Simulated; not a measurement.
# CsV2O3, a composed functional: a self-consistent calculation at fixed positions

Program: an electronic-structure code (development build), plane waves with its own PAW datasets. The cell is a known structure type with other elements put in, at an estimated volume. It was generated, and needn't be a real material.

## Input

Lengths are in Å, energies in eV and positions fractional. Keys for the starting density, mixing and convergence are left out.

```yaml
crystal:
  lattice:
    - [0.0, 0.0, 3.6648679]
    - [0.0, -4.52433676, 0.0]
    - [5.65774185, 2.26216838, -1.83243395]
  atoms:
    - { symbol: Cs, position: [0.5, 0.0, 0.0], spin: 0.0 }
    - { symbol: V, position: [0.1883, 0.6883, 0.3766], spin: 2.0 }
    - { symbol: V, position: [0.8117, 0.3117, 0.6234], spin: -2.0 }
    - { symbol: O, position: [0.203, 0.203, 0.406], spin: 0.0 }
    - { symbol: O, position: [0.797, 0.797, 0.594], spin: 0.0 }
    - { symbol: O, position: [0.0, 0.5, 0.0], spin: 0.0 }
kpoints:
  mp_grid: { grid: [3, 3, 2], shift: [0, 0, 0] }
magnetization:
  spin_polarized: true
scf:
  occupations: { method: fermi_dirac, width: 0.08 }
hamiltonian:
  pseudopotentials: { kind: paw }
  xc: { exchange: pbe, correlation: pbe, exx: { coeff: 0.105 } }
basis:
  ecutwfc: 420
```

## Result

The hybrid ran on the mesh above. Its free energy and density were then corrected to a 5×4×3 mesh, by adding the change that a PBE run showed between the two meshes.

- Free energy: -13199.9419 eV per cell, -2199.9903 eV per atom (its zero depends on the PAW datasets)
- Valence electrons: 53
- k-points at the start of the run: 10
- Spin: collinear
- Total spin moment of the cell: about 0.0 μB

Electrons near each atom are the smooth valence density's integral over a sphere (radii in Å: Cs 1.40, V 1.40, O 0.95). The spheres may overlap, only waves up to 11 Å⁻¹ are summed, and the values aren't ionic charges. The spin moments are the program's own, from other spheres that don't overlap.

| Atom | Electrons | Spin moment, μB |
|---|---|---|
| Cs 1 | 6.79 | 0.00 |
| V 2 | 11.85 | 1.89 |
| V 3 | 11.85 | -1.89 |
| O 4 | 5.61 | 0.07 |
| O 5 | 5.61 | -0.07 |
| O 6 | 5.59 | 0.00 |

Long-wave Fourier components of the smooth valence density, as its integral over the cell times exp(-iG·r), in electrons:

| h k l | d, Å | Re | Im |
|---|---|---|---|
| 0 0 1 | 5.658 | -12.9 | 0.00 |
| 0 1 0 | 4.201 | -4.76 | 0.00 |
| 0 1 -1 | 4.201 | -4.76 | 0.00 |
| 1 0 0 | 3.487 | 10.8 | 0.00 |
| 1 0 -1 | 3.487 | 10.8 | 0.00 |
| 0 1 1 | 2.897 | 6.31 | 0.00 |
| 0 1 -2 | 2.897 | 6.31 | 0.00 |
| 1 1 -1 | 2.848 | -14.3 | 0.00 |
| 1 -1 0 | 2.848 | -14.3 | 0.00 |
| 0 0 2 | 2.829 | 10.8 | 0.00 |
| 1 0 1 | 2.628 | -18.3 | 0.00 |
| 1 0 -2 | 2.628 | -18.3 | 0.00 |
| 1 1 0 | 2.544 | -2.08 | 0.00 |
| 1 1 -2 | 2.544 | -2.08 | 0.00 |

This state isn't known to be the ground state.
